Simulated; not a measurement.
# Bi4Pb2CdS8, r2SCAN: a self-consistent calculation at fixed positions

Program: an electronic-structure code (development build), plane waves with its own PAW datasets. The cell is a crystal's, with a point defect. It was generated, and needn't be a real material.

## Input

Lengths are in Å, energies in eV and positions fractional. Keys for the starting density, mixing and convergence are left out.

```yaml
crystal:
  lattice:
    - [0.038754, 4.020881, 0.051583]
    - [6.486331, -1.946883, 0.152593]
    - [2.16375, -0.16687, -14.576408]
  atoms:
    - { symbol: Bi, position: [0.760059, 0.50388, 0.875786] }
    - { symbol: Bi, position: [0.24977, 0.512165, 0.123893] }
    - { symbol: Bi, position: [0.34056, 0.690837, 0.562705] }
    - { symbol: Bi, position: [0.661279, 0.301355, 0.433053] }
    - { symbol: Pb, position: [0.04818, 0.08991, 0.684357] }
    - { symbol: Pb, position: [0.944633, 0.90942, 0.312969] }
    - { symbol: Cd, position: [0.998573, 0.999331, 0.998671] }
    - { symbol: S, position: [0.623791, 0.2791, 0.040574] }
    - { symbol: S, position: [0.351942, 0.720253, 0.966379] }
    - { symbol: S, position: [0.133177, 0.230712, 0.846408] }
    - { symbol: S, position: [0.891311, 0.769783, 0.156711] }
    - { symbol: S, position: [0.01862, 0.002511, 0.49617] }
    - { symbol: S, position: [0.713565, 0.414035, 0.612496] }
    - { symbol: S, position: [0.386805, 0.81882, 0.727355] }
    - { symbol: S, position: [0.590003, 0.178857, 0.270206] }
kpoints:
  mp_grid: { grid: [5, 3, 2], shift: [0.5, 0.5, 0.5] }
magnetization:
  spin_polarized: false
scf:
  occupations: { method: gaussian, width: 0.0627 }
  lower_state_search: "off"
hamiltonian:
  pseudopotentials: { kind: paw }
  xc: r2scan
basis:
  ecutwfc: 500
```

## Result

- Free energy: -89005.8961 eV per cell, -5933.7264 eV per atom (its zero depends on the PAW datasets)
- Energy extrapolated to zero smearing: -89005.8961 eV per cell
- Valence electrons: 156
- k-points at the start of the run: 15
- Spin: not polarised

Electrons near each atom are the smooth valence density's integral over a sphere (radii in Å: Bi 1.40, Pb 1.40, Cd 1.40, S 1.32). The spheres may overlap, only waves up to 11 Å⁻¹ are summed, and the values aren't ionic charges.

| Atom | Electrons |
|---|---|
| Bi 1 | 12.61 |
| Bi 2 | 12.68 |
| Bi 3 | 12.67 |
| Bi 4 | 12.69 |
| Pb 5 | 11.99 |
| Pb 6 | 12.01 |
| Cd 7 | 18.62 |
| S 8 | 5.31 |
| S 9 | 5.37 |
| S 10 | 5.36 |
| S 11 | 5.41 |
| S 12 | 5.32 |
| S 13 | 5.31 |
| S 14 | 5.32 |
| S 15 | 5.33 |

Long-wave Fourier components of the smooth valence density, as its integral over the cell times exp(-iG·r), in electrons:

| h k l | d, Å | Re | Im |
|---|---|---|---|
| 0 0 1 | 14.627 | 8.92 | 3.05 |
| 0 0 2 | 7.313 | 21.2 | -4.90 |
| 0 1 0 | 6.460 | 8.62 | -1.57 |
| 0 1 1 | 6.190 | -1.76 | 0.06 |
| 0 1 -1 | 5.663 | -4.07 | 5.83 |
| 0 1 2 | 5.159 | 9.23 | 4.09 |
| 0 0 3 | 4.876 | 12.9 | 3.77 |
| 0 1 -2 | 4.577 | -14.0 | -4.27 |
| 0 1 3 | 4.138 | 25.0 | -4.38 |
| 1 0 0 | 3.863 | 20.6 | 2.56 |
| 1 -1 0 | 3.813 | 17.3 | -4.29 |
| 1 0 1 | 3.746 | 20.0 | -2.54 |
| 1 -1 -1 | 3.745 | 18.0 | 2.20 |
| 1 0 -1 | 3.724 | 8.78 | -2.96 |

This state isn't known to be the ground state.
